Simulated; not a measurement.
# PtHf, a composed functional: a self-consistent calculation at fixed positions

Program: an electronic-structure code (development build), plane waves with its own PAW datasets. The cell is a known structure type with other elements put in, at an estimated volume. It was generated, and needn't be a real material.

## Input

Lengths are in Å, energies in eV and positions fractional. Keys for the starting density, mixing and convergence are left out.

```yaml
crystal:
  lattice:
    - [3.237503, 0.0, 0.0]
    - [0.0, 3.237503, 0.0]
    - [0.0, 0.0, 3.237503]
  atoms:
    - { symbol: Pt, position: [0.5, 0.5, 0.5] }
    - { symbol: Hf, position: [0.0, 0.0, 0.0] }
kpoints:
  mp_grid: { grid: [3, 3, 3], shift: [0, 0, 0] }
magnetization:
  spin_polarized: false
scf:
  occupations: { method: fermi_dirac, width: 0.0861 }
hamiltonian:
  pseudopotentials: { kind: paw }
  xc: { preset: r2scan0, exx: 0.119 }
basis:
  ecutwfc: 500
```

## Result

The hybrid ran on the mesh above. Its free energy and density were then corrected to a 6×6×6 mesh, by adding the change that an r2SCAN run showed between the two meshes.

- Free energy: -28267.9004 eV per cell, -14133.9502 eV per atom (its zero depends on the PAW datasets)
- Valence electrons: 44
- k-points at the start of the run: 4
- Spin: not polarised

Electrons near each atom are the smooth valence density's integral over a sphere (radii in Å: Pt 1.40, Hf 1.40). The spheres may overlap, only waves up to 11 Å⁻¹ are summed, and the values aren't ionic charges.

| Atom | Electrons |
|---|---|
| Pt 1 | 17.31 |
| Hf 2 | 24.08 |

Long-wave Fourier components of the smooth valence density, as its integral over the cell times exp(-iG·r), in electrons:

| h k l | d, Å | Re | Im |
|---|---|---|---|
| 0 0 1 | 3.237 | 6.54 | 0.00 |
| 0 1 0 | 3.237 | 6.54 | 0.00 |
| 1 0 0 | 3.237 | 6.54 | 0.00 |
| 0 1 1 | 2.289 | 21.9 | 0.00 |
| 0 1 -1 | 2.289 | 21.9 | 0.00 |
| 1 0 1 | 2.289 | 21.9 | 0.00 |
| 1 0 -1 | 2.289 | 21.9 | 0.00 |
| 1 1 0 | 2.289 | 21.9 | 0.00 |
| 1 -1 0 | 2.289 | 21.9 | 0.00 |
| 1 1 1 | 1.869 | 5.68 | 0.00 |
| 1 1 -1 | 1.869 | 5.68 | 0.00 |
| 1 -1 1 | 1.869 | 5.68 | 0.00 |
| 1 -1 -1 | 1.869 | 5.68 | 0.00 |
| 0 0 2 | 1.619 | 13.1 | 0.00 |

This state isn't known to be the ground state.
